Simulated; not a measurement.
# CmO2, PBE +U with spin-orbit coupling: a self-consistent calculation at fixed positions

Program: an electronic-structure code (development build), plane waves with its own PAW datasets. The cell is a known structure type with other elements put in, at an estimated volume. It was generated, and needn't be a real material.

## Input

Lengths are in Å, energies in eV and positions fractional. Keys for the starting density, mixing and convergence are left out.

```yaml
crystal:
  lattice:
    - [0.0, 2.67168716, 2.67168716]
    - [2.67168716, 0.0, 2.67168716]
    - [2.67168716, 2.67168716, 0.0]
  atoms:
    - { symbol: Cm, position: [0.0, 0.0, 0.0] }
    - { symbol: O, position: [0.25, 0.25, 0.25] }
    - { symbol: O, position: [0.75, 0.75, 0.75] }
kpoints:
  mp_grid: { grid: [6, 6, 6], shift: [0.0, 0.0, 0.0] }
magnetization:
  noncollinear: true
  spin_orbit: true
scf:
  occupations: { method: fermi_dirac, width: 0.0176 }
hamiltonian:
  pseudopotentials: { kind: paw_fr }
  xc: pbe
  hubbard:
    projectors: all-electron-ortho-atomic
    sites: [{ species: Cm, l: f, u: 4.62, j: 0.7 }]
basis:
  ecutwfc: 420
```

## Result

- Free energy: -17444.6019 eV per cell, -5814.8673 eV per atom (its zero depends on the PAW datasets)
- Energy extrapolated to zero smearing: -17444.6019 eV per cell
- Valence electrons: 30
- k-points at the start of the run: 16
- Spin: spinor wavefunctions, with every site's spin moment under 0.01 μB

Electrons near each atom are the smooth valence density's integral over a sphere (radii in Å: Cm 1.40, O 0.95). The spheres may overlap, only waves up to 11 Å⁻¹ are summed, and the values aren't ionic charges.

| Atom | Electrons |
|---|---|
| Cm 1 | 15.35 |
| O 2 | 5.75 |
| O 3 | 5.75 |

Eigenvalues of the Hubbard occupation matrices (spin and orbital together):

- Cm 1 5f: 0.05 0.05 0.06 0.06 0.06 0.06 0.14 0.14 1.00 1.00 1.00 1.00 1.00 1.00

Long-wave Fourier components of the smooth valence density, as its integral over the cell times exp(-iG·r), in electrons:

| h k l | d, Å | Re | Im |
|---|---|---|---|
| 0 0 1 | 3.085 | 9.71 | 0.00 |
| 0 1 0 | 3.085 | 9.71 | 0.00 |
| 1 0 0 | 3.085 | 9.71 | 0.00 |
| 1 1 1 | 3.085 | 9.71 | 0.00 |
| 0 1 1 | 2.672 | -0.13 | 0.00 |
| 1 0 1 | 2.672 | -0.13 | 0.00 |
| 1 1 0 | 2.672 | -0.13 | 0.00 |
| 0 1 -1 | 1.889 | 10.4 | 0.00 |
| 1 0 -1 | 1.889 | 10.4 | 0.00 |
| 1 1 2 | 1.889 | 10.4 | 0.00 |
| 1 2 1 | 1.889 | 10.4 | 0.00 |
| 1 -1 0 | 1.889 | 10.4 | 0.00 |
| 2 1 1 | 1.889 | 10.4 | 0.00 |
| 1 1 -1 | 1.611 | 3.25 | 0.00 |

A later search on this cell and these settings reached a lower state, so the state above isn't the ground state. An open f shell has many self-consistent states, and a run often ends in a higher one.
